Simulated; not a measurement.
# Zn4AgPdAu2, r2SCAN: a self-consistent calculation at fixed positions

Program: an electronic-structure code (development build), plane waves with its own PAW datasets. The cell is a crystal's, with a point defect. It was generated, and needn't be a real material.

## Input

Lengths are in Å, energies in eV and positions fractional. Keys for the starting density, mixing and convergence are left out.

```yaml
crystal:
  lattice:
    - [-3.076125, 0.032896, 3.050234]
    - [3.193569, 0.038076, 3.167678]
    - [0.00518, 6.153738, 0.070972]
  atoms:
    - { symbol: Zn, position: [0.98441, 0.494189, 0.243575] }
    - { symbol: Zn, position: [0.510853, 0.995861, 0.73889] }
    - { symbol: Zn, position: [0.995007, 0.494513, 0.7509] }
    - { symbol: Zn, position: [0.488524, 0.014995, 0.252502] }
    - { symbol: Ag, position: [0.006453, 0.994897, 0.994846] }
    - { symbol: Pd, position: [0.49224, 0.51194, 0.51789] }
    - { symbol: Au, position: [0.021, 0.008703, 0.497798] }
    - { symbol: Au, position: [0.511613, 0.502331, 0.990356] }
kpoints:
  mp_grid: { grid: [4, 4, 3], shift: [0.5, 0.0, 0.5] }
magnetization:
  spin_polarized: false
scf:
  occupations: { method: gaussian, width: 0.0616 }
  lower_state_search: "off"
hamiltonian:
  pseudopotentials: { kind: paw }
  xc: r2scan
basis:
  ecutwfc: 500
```

## Result

- Free energy: -54221.4070 eV per cell, -6777.6759 eV per atom (its zero depends on the PAW datasets)
- Energy extrapolated to zero smearing: -54221.4043 eV per cell
- Valence electrons: 123
- k-points at the start of the run: 24
- Spin: not polarised

Electrons near each atom are the smooth valence density's integral over a sphere (radii in Å: Zn 1.40, Ag 1.40, Pd 1.40, Au 1.40). The spheres may overlap, only waves up to 11 Å⁻¹ are summed, and the values aren't ionic charges.

| Atom | Electrons |
|---|---|
| Zn 1 | 11.37 |
| Zn 2 | 11.48 |
| Zn 3 | 11.49 |
| Zn 4 | 11.39 |
| Ag 5 | 18.21 |
| Pd 6 | 17.38 |
| Au 7 | 17.99 |
| Au 8 | 17.97 |

Long-wave Fourier components of the smooth valence density, as its integral over the cell times exp(-iG·r), in electrons:

| h k l | d, Å | Re | Im |
|---|---|---|---|
| 0 0 1 | 6.152 | 0.55 | 3.14 |
| 0 1 0 | 4.497 | 0.89 | -0.40 |
| 1 0 0 | 4.332 | 0.82 | -0.97 |
| 0 1 1 | 3.661 | -2.16 | -1.66 |
| 0 1 -1 | 3.601 | 0.44 | 2.41 |
| 1 0 1 | 3.567 | 1.07 | 0.86 |
| 1 0 -1 | 3.517 | 2.44 | 4.72 |
| 1 -1 0 | 3.133 | 14.9 | -2.24 |
| 1 1 0 | 3.107 | 14.6 | -4.93 |
| 0 0 2 | 3.076 | 14.2 | -1.58 |
| 1 1 1 | 2.799 | 0.80 | 3.29 |
| 1 -1 -1 | 2.793 | 4.10 | -4.12 |
| 1 -1 1 | 2.791 | -1.37 | -0.04 |
| 1 1 -1 | 2.748 | 2.10 | -0.88 |

This state isn't known to be the ground state.
